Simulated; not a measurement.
# As2Pb4, PBE: a self-consistent calculation at fixed positions

Program: an electronic-structure code (development build), plane waves with its own PAW datasets. The cell is a known structure type with other elements put in, then strained and with its atoms displaced. It was generated, and needn't be a real material.

## Input

Lengths are in Å, energies in eV and positions fractional. Keys for the starting density, mixing and convergence are left out.

```yaml
crystal:
  lattice:
    - [0.001327, 5.988477, 0.007768]
    - [7.386743, -2.992602, -0.014244]
    - [3.208181, -0.008146, -6.866557]
  atoms:
    - { symbol: As, position: [0.822789, 0.645093, 0.641537] }
    - { symbol: As, position: [0.171849, 0.361202, 0.378011] }
    - { symbol: Pb, position: [0.141632, 0.284739, 0.899904] }
    - { symbol: Pb, position: [0.872825, 0.707127, 0.093987] }
    - { symbol: Pb, position: [0.538741, 0.054948, 0.747555] }
    - { symbol: Pb, position: [0.488892, 0.958705, 0.258031] }
kpoints:
  mp_grid: { grid: [4, 3, 3], shift: [0.5, 0.5, 0.0] }
magnetization:
  spin_polarized: false
scf:
  occupations: { method: fermi_dirac }
  lower_state_search: "off"
hamiltonian:
  pseudopotentials: { kind: paw }
  xc: pbe
basis:
  ecutwfc: 420
```

## Result

- Free energy: -57332.0912 eV per cell, -9555.3485 eV per atom (its zero depends on the PAW datasets)
- Energy extrapolated to zero smearing: -57331.9781 eV per cell
- Valence electrons: 86
- k-points at the start of the run: 18
- Spin: not polarised

Electrons near each atom are the smooth valence density's integral over a sphere (radii in Å: As 1.40, Pb 1.40). The spheres may overlap, only waves up to 11 Å⁻¹ are summed, and the values aren't ionic charges.

| Atom | Electrons |
|---|---|
| As 1 | 13.47 |
| As 2 | 13.47 |
| Pb 3 | 11.77 |
| Pb 4 | 11.76 |
| Pb 5 | 11.77 |
| Pb 6 | 11.76 |

Long-wave Fourier components of the smooth valence density, as its integral over the cell times exp(-iG·r), in electrons:

| h k l | d, Å | Re | Im |
|---|---|---|---|
| 0 0 1 | 6.862 | 0.39 | 1.55 |
| 0 1 0 | 6.689 | -0.14 | -0.79 |
| 0 1 1 | 6.313 | 10.7 | 0.33 |
| 1 0 0 | 5.469 | 4.84 | 1.44 |
| 1 -1 0 | 5.463 | 1.16 | 0.47 |
| 1 -1 -1 | 4.695 | -6.55 | -4.01 |
| 1 0 1 | 4.686 | -6.44 | 0.81 |
| 0 1 -1 | 4.013 | 2.91 | 1.04 |
| 1 0 -1 | 3.959 | 13.7 | 0.26 |
| 1 -1 1 | 3.949 | 12.4 | -0.42 |
| 0 1 2 | 3.772 | 16.2 | -0.37 |
| 1 -2 -1 | 3.736 | 1.51 | 3.31 |
| 1 1 1 | 3.735 | 2.67 | -0.08 |
| 0 2 1 | 3.685 | 11.3 | -4.18 |

This state isn't known to be the ground state.
